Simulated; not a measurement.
# CsCdN3O6, r2SCAN: a self-consistent calculation at fixed positions

Program: an electronic-structure code (development build), plane waves with its own PAW datasets. The cell is a known structure type with other elements put in, at an estimated volume. It was generated, and needn't be a real material.

## Input

Lengths are in Å, energies in eV and positions fractional. Keys for the starting density, mixing and convergence are left out.

```yaml
crystal:
  lattice:
    - [5.381726, 0.0, 0.0]
    - [0.0, 5.381726, 0.0]
    - [0.0, 0.0, 5.381726]
  atoms:
    - { symbol: Cs, position: [0.0, 0.0, 0.0] }
    - { symbol: Cd, position: [0.5, 0.5, 0.5] }
    - { symbol: "N", position: [0.0, 0.5, 0.5] }
    - { symbol: "N", position: [0.5, 0.0, 0.5] }
    - { symbol: "N", position: [0.5, 0.5, 0.0] }
    - { symbol: O, position: [0.0, 0.24, 0.5] }
    - { symbol: O, position: [0.0, 0.76, 0.5] }
    - { symbol: O, position: [0.5, 0.0, 0.24] }
    - { symbol: O, position: [0.5, 0.0, 0.76] }
    - { symbol: O, position: [0.24, 0.5, 0.0] }
    - { symbol: O, position: [0.76, 0.5, 0.0] }
kpoints:
  mp_grid: { grid: [4, 4, 4], shift: [0.5, 0.5, 0.5] }
magnetization:
  spin_polarized: false
scf:
  occupations: { method: fermi_dirac }
  lower_state_search: "off"
hamiltonian:
  pseudopotentials: { kind: paw }
  xc: r2scan
basis:
  ecutwfc: 500
```

## Result

- Free energy: -18495.4327 eV per cell, -1681.4030 eV per atom (its zero depends on the PAW datasets)
- Energy extrapolated to zero smearing: -18495.1984 eV per cell
- Valence electrons: 80
- k-points at the start of the run: 4
- Spin: not polarised

Electrons near each atom are the smooth valence density's integral over a sphere (radii in Å: Cs 1.40, Cd 1.40, N 1.02, O 0.95). The spheres may overlap, only waves up to 11 Å⁻¹ are summed, and the values aren't ionic charges.

| Atom | Electrons |
|---|---|
| Cs 1 | 6.73 |
| Cd 2 | 18.48 |
| N 3 | 5.10 |
| N 4 | 5.10 |
| N 5 | 5.10 |
| O 6 | 5.59 |
| O 7 | 5.59 |
| O 8 | 5.59 |
| O 9 | 5.59 |
| O 10 | 5.59 |
| O 11 | 5.59 |

Long-wave Fourier components of the smooth valence density, as its integral over the cell times exp(-iG·r), in electrons:

| h k l | d, Å | Re | Im |
|---|---|---|---|
| 0 0 1 | 5.382 | -14.6 | 0.00 |
| 0 1 0 | 5.382 | -14.6 | 0.00 |
| 1 0 0 | 5.382 | -14.6 | 0.00 |
| 0 1 1 | 3.805 | 6.30 | 0.00 |
| 0 1 -1 | 3.805 | 6.30 | 0.00 |
| 1 0 1 | 3.805 | 6.30 | 0.00 |
| 1 0 -1 | 3.805 | 6.30 | 0.00 |
| 1 1 0 | 3.805 | 6.30 | 0.00 |
| 1 -1 0 | 3.805 | 6.30 | 0.00 |
| 1 1 1 | 3.107 | -2.67 | 0.00 |
| 1 1 -1 | 3.107 | -2.67 | 0.00 |
| 1 -1 1 | 3.107 | -2.67 | 0.00 |
| 1 -1 -1 | 3.107 | -2.67 | 0.00 |
| 0 0 2 | 2.691 | 30.9 | 0.00 |

This state isn't known to be the ground state.
